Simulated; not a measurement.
# SLu, PBE: a self-consistent calculation at fixed positions

Program: an electronic-structure code (development build), plane waves with its own PAW datasets. The cell is a known structure type with other elements put in, at an estimated volume. It was generated, and needn't be a real material.

## Input

Lengths are in Å, energies in eV and positions fractional. Keys for the starting density, mixing and convergence are left out.

```yaml
crystal:
  lattice:
    - [0.0, 2.717581, 2.717581]
    - [2.717581, 0.0, 2.717581]
    - [2.717581, 2.717581, 0.0]
  atoms:
    - { symbol: S, position: [0.5, 0.5, 0.5] }
    - { symbol: Lu, position: [0.0, 0.0, 0.0] }
kpoints:
  mp_grid: { grid: [6, 6, 6], shift: [0.0, 0.0, 0.0] }
magnetization:
  spin_polarized: false
scf:
  occupations: { method: fermi_dirac }
  lower_state_search: "off"
hamiltonian:
  pseudopotentials: { kind: paw }
  xc: pbe
basis:
  ecutwfc: 420
```

## Result

- Free energy: -15638.1388 eV per cell, -7819.0694 eV per atom (its zero depends on the PAW datasets)
- Energy extrapolated to zero smearing: -15638.1306 eV per cell
- Valence electrons: 31
- k-points at the start of the run: 16
- Spin: not polarised

Electrons near each atom are the smooth valence density's integral over a sphere (radii in Å: S 1.32, Lu 1.40). The spheres may overlap, only waves up to 11 Å⁻¹ are summed, and the values aren't ionic charges.

| Atom | Electrons |
|---|---|
| S 1 | 5.54 |
| Lu 2 | 22.97 |

Long-wave Fourier components of the smooth valence density, as its integral over the cell times exp(-iG·r), in electrons:

| h k l | d, Å | Re | Im |
|---|---|---|---|
| 0 0 1 | 3.138 | 14.8 | 0.00 |
| 0 1 0 | 3.138 | 14.8 | 0.00 |
| 1 0 0 | 3.138 | 14.8 | 0.00 |
| 1 1 1 | 3.138 | 14.8 | 0.00 |
| 0 1 1 | 2.718 | 18.3 | 0.00 |
| 1 0 1 | 2.718 | 18.3 | 0.00 |
| 1 1 0 | 2.718 | 18.3 | 0.00 |
| 0 1 -1 | 1.922 | 12.7 | 0.00 |
| 1 0 -1 | 1.922 | 12.7 | 0.00 |
| 1 1 2 | 1.922 | 12.7 | 0.00 |
| 1 2 1 | 1.922 | 12.7 | 0.00 |
| 1 -1 0 | 1.922 | 12.7 | 0.00 |
| 2 1 1 | 1.922 | 12.7 | 0.00 |
| 0 1 2 | 1.639 | 9.72 | 0.00 |

This state isn't known to be the ground state.
